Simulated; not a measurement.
# Mo6Si2, PBE: a self-consistent calculation at fixed positions

Program: an electronic-structure code (development build), plane waves with its own PAW datasets. The cell is strained, with displaced atoms. It was generated, and needn't be a real material.

## Input

Lengths are in Å, energies in eV and positions fractional. Keys for the starting density, mixing and convergence are left out.

```yaml
crystal:
  lattice:
    - [4.756215, 0.006741, -0.003405]
    - [0.006741, 4.753085, -0.013709]
    - [-0.003405, -0.013709, 4.798907]
  atoms:
    - { symbol: Mo, position: [0.241476, 0.996667, 0.505215] }
    - { symbol: Mo, position: [0.491052, 0.760603, 0.003044] }
    - { symbol: Mo, position: [0.744095, 0.988439, 0.489824] }
    - { symbol: Mo, position: [0.490929, 0.250603, 0.011301] }
    - { symbol: Mo, position: [0.98425, 0.497811, 0.746323] }
    - { symbol: Mo, position: [0.004425, 0.511114, 0.24757] }
    - { symbol: Si, position: [0.98674, 0.000498, 0.97994] }
    - { symbol: Si, position: [0.488903, 0.504188, 0.497014] }
kpoints:
  mp_grid: { grid: [4, 4, 4], shift: [0.0, 0.5, 0.5] }
magnetization:
  spin_polarized: false
scf:
  occupations: { method: fermi_dirac }
  lower_state_search: "off"
hamiltonian:
  pseudopotentials: { kind: paw }
  xc: pbe
basis:
  ecutwfc: 420
```

## Result

- Free energy: -31009.4316 eV per cell, -3876.1790 eV per atom (its zero depends on the PAW datasets)
- Energy extrapolated to zero smearing: -31009.3753 eV per cell
- Valence electrons: 92
- k-points at the start of the run: 32
- Spin: not polarised

Electrons near each atom are the smooth valence density's integral over a sphere (radii in Å: Mo 1.40, Si 1.40). The spheres may overlap, only waves up to 11 Å⁻¹ are summed, and the values aren't ionic charges.

| Atom | Electrons |
|---|---|
| Mo 1 | 13.28 |
| Mo 2 | 13.29 |
| Mo 3 | 13.28 |
| Mo 4 | 13.26 |
| Mo 5 | 13.24 |
| Mo 6 | 13.24 |
| Si 7 | 4.05 |
| Si 8 | 4.02 |

Long-wave Fourier components of the smooth valence density, as its integral over the cell times exp(-iG·r), in electrons:

| h k l | d, Å | Re | Im |
|---|---|---|---|
| 0 0 1 | 4.799 | -0.12 | -1.06 |
| 1 0 0 | 4.756 | 0.16 | -0.42 |
| 0 1 0 | 4.753 | 0.69 | 1.67 |
| 0 1 -1 | 3.387 | -14.1 | -0.79 |
| 1 0 -1 | 3.381 | -14.3 | -1.79 |
| 1 0 1 | 3.376 | -15.0 | 0.25 |
| 0 1 1 | 3.367 | -13.5 | -0.93 |
| 1 1 0 | 3.367 | -15.2 | 0.02 |
| 1 -1 0 | 3.357 | -14.3 | -0.88 |
| 1 1 -1 | 2.763 | -2.71 | -0.13 |
| 1 -1 1 | 2.755 | -0.27 | 0.08 |
| 1 1 1 | 2.750 | 2.36 | 0.27 |
| 1 -1 -1 | 2.747 | -1.49 | -0.10 |
| 0 0 2 | 2.399 | 12.6 | -1.01 |

This state isn't known to be the ground state.
